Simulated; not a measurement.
# C2AsH7, BLYP: a self-consistent calculation at fixed positions

Program: an electronic-structure code (development build), plane waves with its own PAW datasets. The system is an isolated atom, molecule or cluster in a periodic box.

## Input

Lengths are in Å, energies in eV and positions fractional. Keys for the starting density, mixing and convergence are left out.

```yaml
crystal:
  lattice:
    - [15.525035, 0.0, 0.0]
    - [0.0, 14.429062, 0.0]
    - [0.0, 0.0, 14.390267]
  atoms:
    - { symbol: C, position: [0.444232317, 0.481786021, 0.548917201] }
    - { symbol: C, position: [0.479400443, 0.473910872, 0.443576609] }
    - { symbol: As, position: [0.598406813, 0.484911367, 0.444370922] }
    - { symbol: H, position: [0.472609264, 0.423972471, 0.589509301] }
    - { symbol: H, position: [0.380486773, 0.469247871, 0.544926426] }
    - { symbol: H, position: [0.463290314, 0.545326607, 0.579350072] }
    - { symbol: H, position: [0.448961574, 0.534237263, 0.410490699] }
    - { symbol: H, position: [0.462175744, 0.409387019, 0.41657795] }
    - { symbol: H, position: [0.619513227, 0.457461148, 0.547154846] }
    - { symbol: H, position: [0.607508949, 0.590612981, 0.462198607] }
kpoints:
  mp_grid: { grid: [1, 1, 1], shift: [0.0, 0.0, 0.0] }
magnetization:
  spin_polarized: false
scf:
  occupations: { method: gaussian, width: 0.1426 }
  lower_state_search: "off"
hamiltonian:
  pseudopotentials: { kind: paw }
  xc: blyp
basis:
  ecutwfc: 420
```

## Result

- Free energy: -5481.7973 eV per cell, -548.1797 eV per atom (its zero depends on the PAW datasets)
- Energy extrapolated to zero smearing: -5481.7973 eV per cell
- Valence electrons: 30
- k-points at the start of the run: 1
- Spin: not polarised

Electrons near each atom are the smooth valence density's integral over a sphere (radii in Å: C 1.06, As 1.40, H 0.66). The spheres may overlap, only waves up to 11 Å⁻¹ are summed, and the values aren't ionic charges.

| Atom | Electrons |
|---|---|
| C 1 | 4.63 |
| C 2 | 4.52 |
| As 3 | 14.57 |
| H 4 | 0.86 |
| H 5 | 1.00 |
| H 6 | 0.92 |
| H 7 | 0.87 |
| H 8 | 0.94 |
| H 9 | 0.69 |
| H 10 | 0.69 |

Long-wave Fourier components of the smooth valence density, as its integral over the cell times exp(-iG·r), in electrons:

| h k l | d, Å | Re | Im |
|---|---|---|---|
| 1 0 0 | 15.525 | -25.5 | 6.47 |
| 0 1 0 | 14.429 | -28.7 | -2.89 |
| 0 0 1 | 14.390 | -27.4 | -4.91 |
| 1 1 0 | 10.569 | 24.7 | -3.73 |
| 1 -1 0 | 10.569 | 24.2 | -8.79 |
| 1 0 1 | 10.554 | 26.5 | -1.98 |
| 1 0 -1 | 10.554 | 20.1 | -10.0 |
| 0 1 1 | 10.189 | 25.8 | 7.34 |
| 0 1 -1 | 10.189 | 26.6 | -2.15 |
| 1 1 1 | 8.518 | -25.3 | -0.55 |
| 1 1 -1 | 8.518 | -19.7 | 7.61 |
| 1 -1 1 | 8.518 | -25.5 | 4.40 |
| 1 -1 -1 | 8.518 | -18.7 | 11.8 |
| 2 0 0 | 7.763 | 14.5 | -9.15 |

This state isn't known to be the ground state.
